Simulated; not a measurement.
# Be3Te6, a composed functional: a self-consistent calculation at fixed positions

Program: an electronic-structure code (development build), plane waves with its own PAW datasets. The cell is a known structure type with other elements put in, then strained and with its atoms displaced. It was generated, and needn't be a real material.

## Input

Lengths are in Å, energies in eV and positions fractional. Keys for the starting density, mixing and convergence are left out.

```yaml
crystal:
  lattice:
    - [6.296568, 0.031365, 0.056524]
    - [-3.121122, 5.311152, -0.069159]
    - [0.062517, -0.05223, 6.79011]
  atoms:
    - { symbol: Be, position: [0.468152, 0.999411, 0.33114] }
    - { symbol: Be, position: [0.004638, 0.476144, 0.671891] }
    - { symbol: Be, position: [0.541512, 0.531168, 0.004331] }
    - { symbol: Te, position: [0.415643, 0.263081, 0.22303] }
    - { symbol: Te, position: [0.728849, 0.149947, 0.551987] }
    - { symbol: Te, position: [0.843723, 0.56107, 0.880424] }
    - { symbol: Te, position: [0.281168, 0.423004, 0.793593] }
    - { symbol: Te, position: [0.155779, 0.730423, 0.454218] }
    - { symbol: Te, position: [0.585347, 0.845856, 0.124066] }
kpoints:
  mp_grid: { grid: [4, 4, 3], shift: [0.0, 0.5, 0.0] }
magnetization:
  spin_polarized: false
scf:
  occupations: { method: gaussian, width: 0.0545 }
  lower_state_search: "off"
hamiltonian:
  pseudopotentials: { kind: paw }
  xc: { exchange: { b88: 0.89, slater: 0.11 }, correlation: lda }
basis:
  ecutwfc: 420
```

## Result

- Free energy: -42483.9004 eV per cell, -4720.4334 eV per atom (its zero depends on the PAW datasets)
- Energy extrapolated to zero smearing: -42483.8969 eV per cell
- Valence electrons: 102
- k-points at the start of the run: 24
- Spin: not polarised

Electrons near each atom are the smooth valence density's integral over a sphere (radii in Å: Be 1.31, Te 1.40). The spheres may overlap, only waves up to 11 Å⁻¹ are summed, and the values aren't ionic charges.

| Atom | Electrons |
|---|---|
| Be 1 | 3.90 |
| Be 2 | 3.81 |
| Be 3 | 3.88 |
| Te 4 | 14.46 |
| Te 5 | 14.40 |
| Te 6 | 14.52 |
| Te 7 | 14.39 |
| Te 8 | 14.46 |
| Te 9 | 14.48 |

Long-wave Fourier components of the smooth valence density, as its integral over the cell times exp(-iG·r), in electrons:

| h k l | d, Å | Re | Im |
|---|---|---|---|
| 0 0 1 | 6.789 | -0.30 | -0.14 |
| 1 0 0 | 5.444 | -13.8 | 0.25 |
| 1 -1 0 | 5.396 | -12.4 | -0.10 |
| 0 1 0 | 5.326 | -12.7 | -0.99 |
| 1 -1 1 | 4.273 | 17.3 | -0.50 |
| 1 0 1 | 4.264 | -14.8 | 25.5 |
| 1 0 -1 | 4.231 | -6.87 | -13.1 |
| 0 1 -1 | 4.222 | -16.7 | 25.6 |
| 1 -1 -1 | 4.176 | 29.0 | 1.56 |
| 0 1 1 | 4.159 | -8.52 | -15.8 |
| 0 0 2 | 3.394 | -0.96 | 1.26 |
| 2 -1 0 | 3.148 | -13.0 | -22.9 |
| 1 1 0 | 3.107 | -10.3 | 21.1 |
| 1 -2 0 | 3.079 | -8.37 | 22.3 |

This state isn't known to be the ground state.
